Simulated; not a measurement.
# Si2CeOs2, r2SCAN: a self-consistent calculation at fixed positions

Program: an electronic-structure code (development build), plane waves with its own PAW datasets. The cell is a known structure type with other elements put in, at an estimated volume. It was generated, and needn't be a real material.

## Input

Lengths are in Å, energies in eV and positions fractional. Keys for the starting density, mixing and convergence are left out.

```yaml
crystal:
  lattice:
    - [0.0, 4.229058, 0.0]
    - [4.229058, 0.0, 0.0]
    - [2.114529, 2.114529, -4.951078]
  atoms:
    - { symbol: Si, position: [0.375, 0.375, 0.25] }
    - { symbol: Si, position: [0.625, 0.625, 0.75] }
    - { symbol: Ce, position: [0.0, 0.0, 0.0] }
    - { symbol: Os, position: [0.75, 0.25, 0.5] }
    - { symbol: Os, position: [0.25, 0.75, 0.5] }
kpoints:
  mp_grid: { grid: [5, 5, 4], shift: [0.5, 0.5, 0.0] }
magnetization:
  spin_polarized: false
scf:
  occupations: { method: fermi_dirac, width: 0.022 }
  lower_state_search: standard
hamiltonian:
  pseudopotentials: { kind: paw }
  xc: r2scan
basis:
  ecutwfc: 500
```

## Result

- Free energy: -30666.7349 eV per cell, -6133.3470 eV per atom (its zero depends on the PAW datasets)
- Energy extrapolated to zero smearing: -30666.7296 eV per cell
- Valence electrons: 52
- k-points at the start of the run: 33
- Spin: not polarised

Electrons near each atom are the smooth valence density's integral over a sphere (radii in Å: Si 1.40, Ce 1.40, Os 1.40). The spheres may overlap, only waves up to 11 Å⁻¹ are summed, and the values aren't ionic charges.

| Atom | Electrons |
|---|---|
| Si 1 | 3.92 |
| Si 2 | 3.92 |
| Ce 3 | 9.27 |
| Os 4 | 15.03 |
| Os 5 | 15.03 |

Long-wave Fourier components of the smooth valence density, as its integral over the cell times exp(-iG·r), in electrons:

| h k l | d, Å | Re | Im |
|---|---|---|---|
| 0 0 1 | 4.951 | -17.7 | 0.00 |
| 0 1 0 | 3.889 | 3.85 | 0.00 |
| 0 1 1 | 3.889 | 3.85 | 0.00 |
| 1 0 0 | 3.889 | 3.85 | 0.00 |
| 1 0 1 | 3.889 | 3.85 | 0.00 |
| 1 1 1 | 2.990 | -11.6 | 0.00 |
| 1 -1 0 | 2.990 | -11.6 | 0.00 |
| 0 1 2 | 2.602 | 4.30 | 0.00 |
| 0 1 -1 | 2.602 | 4.30 | 0.00 |
| 1 0 2 | 2.602 | 4.30 | 0.00 |
| 1 0 -1 | 2.602 | 4.30 | 0.00 |
| 1 1 0 | 2.560 | 18.3 | 0.00 |
| 1 1 2 | 2.560 | 18.3 | 0.00 |
| 1 -1 1 | 2.560 | 18.3 | 0.00 |

This state isn't known to be the ground state.
